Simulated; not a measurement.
# KS2Fe, B3LYP: a self-consistent calculation at fixed positions

Program: an electronic-structure code (development build), plane waves with its own PAW datasets. The cell is a known structure type with other elements put in, at an estimated volume. It was generated, and needn't be a real material.

## Input

Lengths are in Å, energies in eV and positions fractional. Keys for the starting density, mixing and convergence are left out.

```yaml
crystal:
  lattice:
    - [3.50400435, 0.0, 0.0]
    - [-1.75200217, 3.03456267, 0.0]
    - [-1.75200217, 1.01152122, 8.15055195]
  atoms:
    - { symbol: K, position: [0.5, 0.5, 0.5], spin: 0.0 }
    - { symbol: S, position: [0.264, 0.736, 0.792], spin: 0.0 }
    - { symbol: S, position: [0.736, 0.264, 0.208], spin: 0.0 }
    - { symbol: Fe, position: [0.0, 0.0, 0.0], spin: 4.0 }
kpoints:
  mp_grid: { grid: [4, 4, 1], shift: [0, 0, 0] }
magnetization:
  spin_polarized: true
scf:
  occupations: { method: fermi_dirac }
  lower_state_search: full
hamiltonian:
  pseudopotentials: { kind: paw }
  xc: b3lyp
basis:
  ecutwfc: 420
```

## Result

The hybrid ran on the mesh above. Its free energy and density were then corrected to a 6×6×3 mesh, by adding the change that a BLYP run showed between the two meshes.

- Free energy: -7845.8812 eV per cell, -1961.4703 eV per atom (its zero depends on the PAW datasets)
- Valence electrons: 37
- Spin: collinear
- Total spin moment of the cell: about 5.2 μB

Electrons near each atom are the smooth valence density's integral over a sphere (radii in Å: K 1.40, S 1.32, Fe 1.40). The spheres may overlap, only waves up to 11 Å⁻¹ are summed, and the values aren't ionic charges. The spin moments are the program's own, from other spheres that don't overlap.

| Atom | Electrons | Spin moment, μB |
|---|---|---|
| K 1 | 7.88 | 0.02 |
| S 2 | 5.29 | 0.41 |
| S 3 | 5.29 | 0.41 |
| Fe 4 | 14.79 | 3.89 |

Long-wave Fourier components of the smooth valence density, as the integral over the cell of the density times exp(-iG·r), in electrons:

| h k l | d, Å | Re | Im |
|---|---|---|---|
| 0 0 1 | 8.151 | 9.85 | 0.00 |
| 0 0 2 | 4.075 | 12.1 | 0.00 |
| 0 1 0 | 3.011 | 5.68 | 0.00 |
| 1 0 0 | 3.011 | 5.68 | 0.00 |
| 1 -1 -1 | 3.011 | 5.68 | 0.00 |
| 0 1 1 | 2.945 | 11.0 | 0.00 |
| 1 0 -1 | 2.945 | 11.0 | 0.00 |
| 1 -1 0 | 2.945 | 11.0 | 0.00 |
| 0 1 -1 | 2.718 | 19.3 | 0.00 |
| 1 0 1 | 2.718 | 19.3 | 0.00 |
| 1 -1 -2 | 2.718 | 19.3 | 0.00 |
| 0 0 3 | 2.717 | 2.90 | 0.00 |
| 0 1 2 | 2.579 | 4.27 | 0.00 |
| 1 -1 1 | 2.579 | 4.26 | 0.00 |

This state isn't known to be the ground state. The atoms' spin moments are those before the correction to the finer mesh. A hybrid can settle in a wrong state on a partly filled d or f shell, so these values are doubtful.
